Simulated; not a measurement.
# Ba2Si2Zn2, PBE: a self-consistent calculation at fixed positions

Program: an electronic-structure code (development build), plane waves with its own PAW datasets. The cell matches entry 1527803 of the Crystallography Open Database, at 1.045 times its volume per atom.

## Input

Lengths are in Å, energies in eV and positions fractional. Keys for the starting density, mixing and convergence are left out.

```yaml
crystal:
  lattice:
    - [2.226164, 3.855825, 0.0]
    - [-2.226164, 3.855825, 0.0]
    - [0.0, 0.0, 9.827192]
  atoms:
    - { symbol: Ba, position: [0.0, 0.0, 0.0] }
    - { symbol: Ba, position: [0.0, 0.0, 0.5] }
    - { symbol: Si, position: [0.3333, 0.3334, 0.25] }
    - { symbol: Si, position: [0.6666, 0.6667, 0.75] }
    - { symbol: Zn, position: [0.3333, 0.3334, 0.75] }
    - { symbol: Zn, position: [0.6666, 0.6667, 0.25] }
kpoints:
  mp_grid: { grid: [5, 5, 2], shift: [0.0, 0.0, 0.0] }
magnetization:
  spin_polarized: false
scf:
  occupations: { method: cold, width: 0.0282 }
  lower_state_search: "off"
hamiltonian:
  pseudopotentials: { kind: paw }
  xc: pbe
basis:
  ecutwfc: 420
```

## Result

- Free energy: -19811.0092 eV per cell, -3301.8349 eV per atom (its zero depends on the PAW datasets)
- Energy extrapolated to zero smearing: -19811.0087 eV per cell
- Valence electrons: 52
- k-points at the start of the run: 18
- Spin: not polarised

Electrons near each atom are the smooth valence density's integral over a sphere (radii in Å: Ba 1.40, Si 1.40, Zn 1.40). The spheres may overlap, only waves up to 11 Å⁻¹ are summed, and the values aren't ionic charges.

| Atom | Electrons |
|---|---|
| Ba 1 | 7.35 |
| Ba 2 | 7.35 |
| Si 3 | 3.17 |
| Si 4 | 3.17 |
| Zn 5 | 11.25 |
| Zn 6 | 11.25 |

Long-wave Fourier components of the smooth valence density, as its integral over the cell times exp(-iG·r), in electrons:

| h k l | d, Å | Re | Im |
|---|---|---|---|
| 0 0 2 | 4.914 | -13.3 | 0.00 |
| 0 1 0 | 3.856 | -1.49 | 0.00 |
| 1 0 0 | 3.856 | -1.49 | 0.00 |
| 1 1 0 | 3.856 | -1.49 | 0.00 |
| 0 1 1 | 3.589 | 13.0 | 0.00 |
| 0 1 -1 | 3.589 | -13.0 | 0.00 |
| 1 0 1 | 3.589 | 13.0 | 0.00 |
| 1 0 -1 | 3.589 | -13.0 | 0.00 |
| 1 1 1 | 3.589 | -13.0 | 0.00 |
| 1 1 -1 | 3.589 | 13.0 | 0.00 |
| 0 1 2 | 3.033 | 16.6 | 0.00 |
| 0 1 -2 | 3.033 | 16.6 | 0.00 |
| 1 0 2 | 3.033 | 16.6 | 0.00 |
| 1 0 -2 | 3.033 | 16.6 | 0.00 |

This state isn't known to be the ground state.
